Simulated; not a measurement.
# Si2CePb2, a composed functional: a self-consistent calculation at fixed positions

Program: an electronic-structure code (development build), plane waves with its own PAW datasets. The cell is a known structure type with other elements put in, at an estimated volume. It was generated, and needn't be a real material.

## Input

Lengths are in Å, energies in eV and positions fractional. Keys for the starting density, mixing and convergence are left out.

```yaml
crystal:
  lattice:
    - [0.0, 4.522393, 0.0]
    - [4.522393, 0.0, 0.0]
    - [2.261196, 2.261196, -5.66497]
  atoms:
    - { symbol: Si, position: [0.378, 0.378, 0.244] }
    - { symbol: Si, position: [0.622, 0.622, 0.756] }
    - { symbol: Ce, position: [0.0, 0.0, 0.0] }
    - { symbol: Pb, position: [0.75, 0.25, 0.5] }
    - { symbol: Pb, position: [0.25, 0.75, 0.5] }
kpoints:
  mp_grid: { grid: [4, 4, 3], shift: [0.5, 0.5, 0.5] }
magnetization:
  spin_polarized: false
scf:
  occupations: { method: fermi_dirac }
  lower_state_search: standard
hamiltonian:
  pseudopotentials: { kind: paw }
  xc: { exchange: r2scan, correlation: pbe }
basis:
  ecutwfc: 500
```

## Result

- Free energy: -31702.9190 eV per cell, -6340.5838 eV per atom (its zero depends on the PAW datasets)
- Energy extrapolated to zero smearing: -31702.7811 eV per cell
- Valence electrons: 48
- k-points at the start of the run: 16
- Spin: not polarised

Electrons near each atom are the smooth valence density's integral over a sphere (radii in Å: Si 1.40, Ce 1.40, Pb 1.40). The spheres may overlap, only waves up to 11 Å⁻¹ are summed, and the values aren't ionic charges.

| Atom | Electrons |
|---|---|
| Si 1 | 3.38 |
| Si 2 | 3.38 |
| Ce 3 | 9.25 |
| Pb 4 | 12.29 |
| Pb 5 | 12.29 |

Long-wave Fourier components of the smooth valence density, as its integral over the cell times exp(-iG·r), in electrons:

| h k l | d, Å | Re | Im |
|---|---|---|---|
| 0 0 1 | 5.665 | -13.9 | 0.00 |
| 0 1 0 | 4.200 | 3.90 | 0.00 |
| 0 1 1 | 4.200 | 3.89 | 0.00 |
| 1 0 0 | 4.200 | 3.90 | 0.00 |
| 1 0 1 | 4.200 | 3.89 | 0.00 |
| 1 1 1 | 3.198 | -8.46 | 0.00 |
| 1 -1 0 | 3.198 | -8.45 | 0.00 |
| 0 1 2 | 2.899 | 5.55 | 0.00 |
| 0 1 -1 | 2.899 | 5.55 | 0.00 |
| 1 0 2 | 2.899 | 5.55 | 0.00 |
| 1 0 -1 | 2.899 | 5.55 | 0.00 |
| 0 0 2 | 2.833 | 16.4 | 0.00 |
| 1 1 0 | 2.785 | 17.8 | 0.00 |
| 1 1 2 | 2.785 | 17.8 | 0.00 |

This state isn't known to be the ground state.
